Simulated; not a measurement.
# Au4Sn4Na4Ag, r2SCAN: a self-consistent calculation at fixed positions

Program: an electronic-structure code (development build), plane waves with its own PAW datasets. The cell is a crystal's, with a point defect. It was generated, and needn't be a real material.

## Input

Lengths are in Å, energies in eV and positions fractional. Keys for the starting density, mixing and convergence are left out.

```yaml
crystal:
  lattice:
    - [7.918811, 0.027106, -0.024045]
    - [0.029325, 8.52985, 0.011318]
    - [-0.01457, 0.006339, 4.837482]
  atoms:
    - { symbol: Au, position: [0.226133, 0.382589, 0.264512] }
    - { symbol: Au, position: [0.798295, 0.636111, 0.717836] }
    - { symbol: Au, position: [0.673022, 0.123056, 0.292188] }
    - { symbol: Au, position: [0.326139, 0.897315, 0.746858] }
    - { symbol: Sn, position: [0.330971, 0.075516, 0.292762] }
    - { symbol: Sn, position: [0.63369, 0.94084, 0.767338] }
    - { symbol: Sn, position: [0.832478, 0.421688, 0.279208] }
    - { symbol: Sn, position: [0.153067, 0.533308, 0.748191] }
    - { symbol: Na, position: [0.492208, 0.675468, 0.248664] }
    - { symbol: Na, position: [0.514051, 0.352991, 0.790207] }
    - { symbol: Na, position: [0.011196, 0.829666, 0.262222] }
    - { symbol: Na, position: [0.021762, 0.150723, 0.735821] }
    - { symbol: Ag, position: [0.407213, 0.62896, 0.712041] }
kpoints:
  mp_grid: { grid: [3, 2, 4], shift: [0.5, 0.5, 0.5] }
magnetization:
  spin_polarized: false
scf:
  occupations: { method: fermi_dirac }
  lower_state_search: "off"
hamiltonian:
  pseudopotentials: { kind: paw }
  xc: r2scan
basis:
  ecutwfc: 500
```

## Result

- Free energy: -90366.6969 eV per cell, -6951.2844 eV per atom (its zero depends on the PAW datasets)
- Energy extrapolated to zero smearing: -90366.6120 eV per cell
- Valence electrons: 187
- k-points at the start of the run: 12
- Spin: not polarised

Electrons near each atom are the smooth valence density's integral over a sphere (radii in Å: Au 1.40, Sn 1.40, Na 1.40, Ag 1.40). The spheres may overlap, only waves up to 11 Å⁻¹ are summed, and the values aren't ionic charges.

| Atom | Electrons |
|---|---|
| Au 1 | 17.85 |
| Au 2 | 17.78 |
| Au 3 | 17.84 |
| Au 4 | 18.12 |
| Sn 5 | 12.24 |
| Sn 6 | 12.28 |
| Sn 7 | 12.09 |
| Sn 8 | 12.53 |
| Na 9 | 8.43 |
| Na 10 | 8.32 |
| Na 11 | 8.16 |
| Na 12 | 8.18 |
| Ag 13 | 18.65 |

Long-wave Fourier components of the smooth valence density, as its integral over the cell times exp(-iG·r), in electrons:

| h k l | d, Å | Re | Im |
|---|---|---|---|
| 0 1 0 | 8.530 | -10.7 | 9.45 |
| 1 0 0 | 7.919 | -24.5 | -12.9 |
| 1 1 0 | 5.823 | -12.0 | -3.88 |
| 1 -1 0 | 5.784 | -16.6 | 14.3 |
| 0 0 1 | 4.837 | -15.9 | 16.1 |
| 0 2 0 | 4.265 | 19.0 | -12.5 |
| 0 1 1 | 4.213 | -39.6 | -8.25 |
| 0 1 -1 | 4.203 | 41.6 | 7.64 |
| 1 0 -1 | 4.139 | -5.62 | 10.5 |
| 1 0 1 | 4.117 | 6.15 | -11.9 |
| 2 0 0 | 3.959 | -22.2 | 11.7 |
| 1 2 0 | 3.766 | 18.2 | 2.21 |
| 1 -2 0 | 3.744 | -21.1 | -17.1 |
| 1 1 -1 | 3.726 | -15.8 | -3.93 |

This state isn't known to be the ground state.
